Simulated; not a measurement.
# Al4Tb2In2Ni, PBE: a self-consistent calculation at fixed positions

Program: an electronic-structure code (development build), plane waves with its own PAW datasets. The cell is a known structure type with other elements put in, at an estimated volume. It was generated, and needn't be a real material.

## Input

Lengths are in Å, energies in eV and positions fractional. Keys for the starting density, mixing and convergence are left out.

```yaml
crystal:
  lattice:
    - [0.0, 4.258438, 0.0]
    - [4.258438, 0.0, 0.0]
    - [2.129219, 2.129219, -9.961538]
  atoms:
    - { symbol: Al, position: [0.0672, 0.5672, 0.8656] }
    - { symbol: Al, position: [0.5672, 0.0672, 0.8656] }
    - { symbol: Al, position: [0.9328, 0.4328, 0.1344] }
    - { symbol: Al, position: [0.4328, 0.9328, 0.1344] }
    - { symbol: Tb, position: [0.1864, 0.1864, 0.6272] }
    - { symbol: Tb, position: [0.8136, 0.8136, 0.3728] }
    - { symbol: In, position: [0.3383, 0.3383, 0.3234] }
    - { symbol: In, position: [0.6617, 0.6617, 0.6766] }
    - { symbol: Ni, position: [0.0, 0.0, 0.0] }
kpoints:
  mp_grid: { grid: [4, 4, 2], shift: [0.0, 0.0, 0.0] }
magnetization:
  spin_polarized: false
scf:
  occupations: { method: fermi_dirac, width: 0.0101 }
  lower_state_search: "off"
hamiltonian:
  pseudopotentials: { kind: paw }
  xc: pbe
basis:
  ecutwfc: 420
```

## Result

- Free energy: -39065.4933 eV per cell, -4340.6104 eV per atom (its zero depends on the PAW datasets)
- Energy extrapolated to zero smearing: -39065.4867 eV per cell
- Valence electrons: 94
- k-points at the start of the run: 14
- Spin: not polarised

Electrons near each atom are the smooth valence density's integral over a sphere (radii in Å: Al 1.40, Tb 1.40, In 1.40, Ni 1.38). The spheres may overlap, only waves up to 11 Å⁻¹ are summed, and the values aren't ionic charges.

| Atom | Electrons |
|---|---|
| Al 1 | 2.15 |
| Al 2 | 2.15 |
| Al 3 | 2.15 |
| Al 4 | 2.15 |
| Tb 5 | 16.94 |
| Tb 6 | 16.94 |
| In 7 | 11.77 |
| In 8 | 11.77 |
| Ni 9 | 17.91 |

Long-wave Fourier components of the smooth valence density, as its integral over the cell times exp(-iG·r), in electrons:

| h k l | d, Å | Re | Im |
|---|---|---|---|
| 0 0 1 | 9.961 | -11.5 | 0.00 |
| 0 0 2 | 4.981 | 1.85 | 0.00 |
| 0 1 0 | 4.164 | 16.6 | 0.00 |
| 0 1 1 | 4.164 | 16.6 | 0.00 |
| 1 0 0 | 4.164 | 16.6 | 0.00 |
| 1 0 1 | 4.164 | 16.6 | 0.00 |
| 0 1 2 | 3.585 | 7.66 | 0.00 |
| 0 1 -1 | 3.585 | 7.66 | 0.00 |
| 1 0 2 | 3.585 | 7.66 | 0.00 |
| 1 0 -1 | 3.585 | 7.66 | 0.00 |
| 0 0 3 | 3.321 | 46.7 | 0.00 |
| 1 1 1 | 3.011 | 50.1 | 0.00 |
| 1 -1 0 | 3.011 | 50.1 | 0.00 |
| 0 1 3 | 2.909 | 28.7 | 0.00 |

This state isn't known to be the ground state.
